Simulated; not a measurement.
# Cr6Rh2, PBE: a self-consistent calculation at fixed positions

Program: an electronic-structure code (development build), plane waves with its own PAW datasets. The cell is a known structure type with other elements put in, at an estimated volume. It was generated, and needn't be a real material.

## Input

Lengths are in Å, energies in eV and positions fractional. Keys for the starting density, mixing and convergence are left out.

```yaml
crystal:
  lattice:
    - [4.24236755, 0.0, 0.0]
    - [-2.12118428, 3.67399856, 0.0]
    - [0.0, 0.0, 7.67431159]
  atoms:
    - { symbol: Cr, position: [0.3333, 0.6667, 0.583] }
    - { symbol: Cr, position: [0.6666, 0.3333, 0.083] }
    - { symbol: Cr, position: [0.3333, 0.6667, 0.917] }
    - { symbol: Cr, position: [0.6667, 0.3334, 0.417] }
    - { symbol: Cr, position: [0.0, 0.0, 0.25] }
    - { symbol: Cr, position: [0.0, 0.0, 0.75] }
    - { symbol: Rh, position: [0.3333, 0.6667, 0.25] }
    - { symbol: Rh, position: [0.6666, 0.3333, 0.75] }
kpoints:
  mp_grid: { grid: [5, 5, 3], shift: [0.0, 0.0, 0.0] }
magnetization:
  spin_polarized: false
scf:
  occupations: { method: fermi_dirac }
  lower_state_search: "off"
hamiltonian:
  pseudopotentials: { kind: paw }
  xc: pbe
basis:
  ecutwfc: 420
```

## Result

- Free energy: -33067.7408 eV per cell, -4133.4676 eV per atom (its zero depends on the PAW datasets)
- Energy extrapolated to zero smearing: -33067.5637 eV per cell
- Valence electrons: 118
- k-points at the start of the run: 38
- Spin: not polarised

Electrons near each atom are the smooth valence density's integral over a sphere (radii in Å: Cr 1.40, Rh 1.40). The spheres may overlap, only waves up to 11 Å⁻¹ are summed, and the values aren't ionic charges.

| Atom | Electrons |
|---|---|
| Cr 1 | 13.35 |
| Cr 2 | 13.35 |
| Cr 3 | 13.35 |
| Cr 4 | 13.35 |
| Cr 5 | 13.46 |
| Cr 6 | 13.46 |
| Rh 7 | 16.55 |
| Rh 8 | 16.55 |

Long-wave Fourier components of the smooth valence density, as its integral over the cell times exp(-iG·r), in electrons:

| h k l | d, Å | Re | Im |
|---|---|---|---|
| 0 0 2 | 3.837 | -25.3 | 0.00 |
| 0 1 0 | 3.674 | -12.4 | 0.00 |
| 1 -1 0 | 3.674 | -12.4 | -0.01 |
| 1 0 0 | 3.674 | -12.4 | -0.01 |
| 0 1 1 | 3.314 | 2.74 | 0.00 |
| 0 1 -1 | 3.314 | -2.73 | -0.01 |
| 1 -1 1 | 3.314 | 2.74 | 0.00 |
| 1 -1 -1 | 3.314 | -2.74 | 0.00 |
| 1 0 1 | 3.314 | -2.74 | -0.01 |
| 1 0 -1 | 3.314 | 2.73 | 0.00 |
| 0 1 2 | 2.654 | -16.1 | 0.00 |
| 0 1 -2 | 2.654 | -16.1 | 0.01 |
| 1 -1 2 | 2.654 | -16.1 | 0.00 |
| 1 -1 -2 | 2.654 | -16.1 | 0.00 |

This state isn't known to be the ground state.
